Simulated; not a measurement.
# Nd, a composed functional: a self-consistent calculation at fixed positions

Program: an electronic-structure code (development build), plane waves with its own PAW datasets. The cell is a known structure type with other elements put in, at an estimated volume. It was generated, and needn't be a real material.

## Input

Lengths are in Å, energies in eV and positions fractional. Keys for the starting density, mixing and convergence are left out.

```yaml
crystal:
  lattice:
    - [0.0, 2.574558, 2.574558]
    - [2.574558, 0.0, 2.574558]
    - [2.574558, 2.574558, 0.0]
  atoms:
    - { symbol: Nd, position: [0.0, 0.0, 0.0] }
kpoints:
  mp_grid: { grid: [6, 6, 6], shift: [0.0, 0.0, 0.0] }
magnetization:
  spin_polarized: false
scf:
  occupations: { method: fermi_dirac, width: 0.1015 }
  lower_state_search: "off"
hamiltonian:
  pseudopotentials: { kind: paw }
  xc: { exchange: slater, correlation: lyp }
basis:
  ecutwfc: 420
```

## Result

- Free energy: -7067.3525 eV per cell, -7067.3525 eV per atom (its zero depends on the PAW datasets)
- Energy extrapolated to zero smearing: -7067.0801 eV per cell
- Valence electrons: 14
- k-points at the start of the run: 16
- Spin: not polarised

Electrons near each atom are the smooth valence density's integral over a sphere (radii in Å: Nd 1.40). The spheres may overlap, only waves up to 11 Å⁻¹ are summed, and the values aren't ionic charges.

| Atom | Electrons |
|---|---|
| Nd 1 | 11.55 |

Long-wave Fourier components of the smooth valence density, as its integral over the cell times exp(-iG·r), in electrons:

| h k l | d, Å | Re | Im |
|---|---|---|---|
| 0 1 0 | 2.973 | 6.41 | 0.00 |
| 1 0 0 | 2.973 | 6.41 | 0.00 |
| 1 1 1 | 2.973 | 6.41 | 0.00 |
| 0 0 1 | 2.973 | 6.41 | 0.00 |
| 0 1 1 | 2.575 | 5.24 | 0.00 |
| 1 0 1 | 2.575 | 5.24 | 0.00 |
| 1 1 0 | 2.575 | 5.24 | 0.00 |
| 1 -1 0 | 1.821 | 2.44 | 0.00 |
| 1 2 1 | 1.821 | 2.44 | 0.00 |
| 2 1 1 | 1.821 | 2.44 | 0.00 |
| 0 1 -1 | 1.821 | 2.44 | 0.00 |
| 1 0 -1 | 1.821 | 2.44 | 0.00 |
| 1 1 2 | 1.821 | 2.44 | 0.00 |
| 0 2 1 | 1.552 | 1.24 | 0.00 |

This state isn't known to be the ground state.
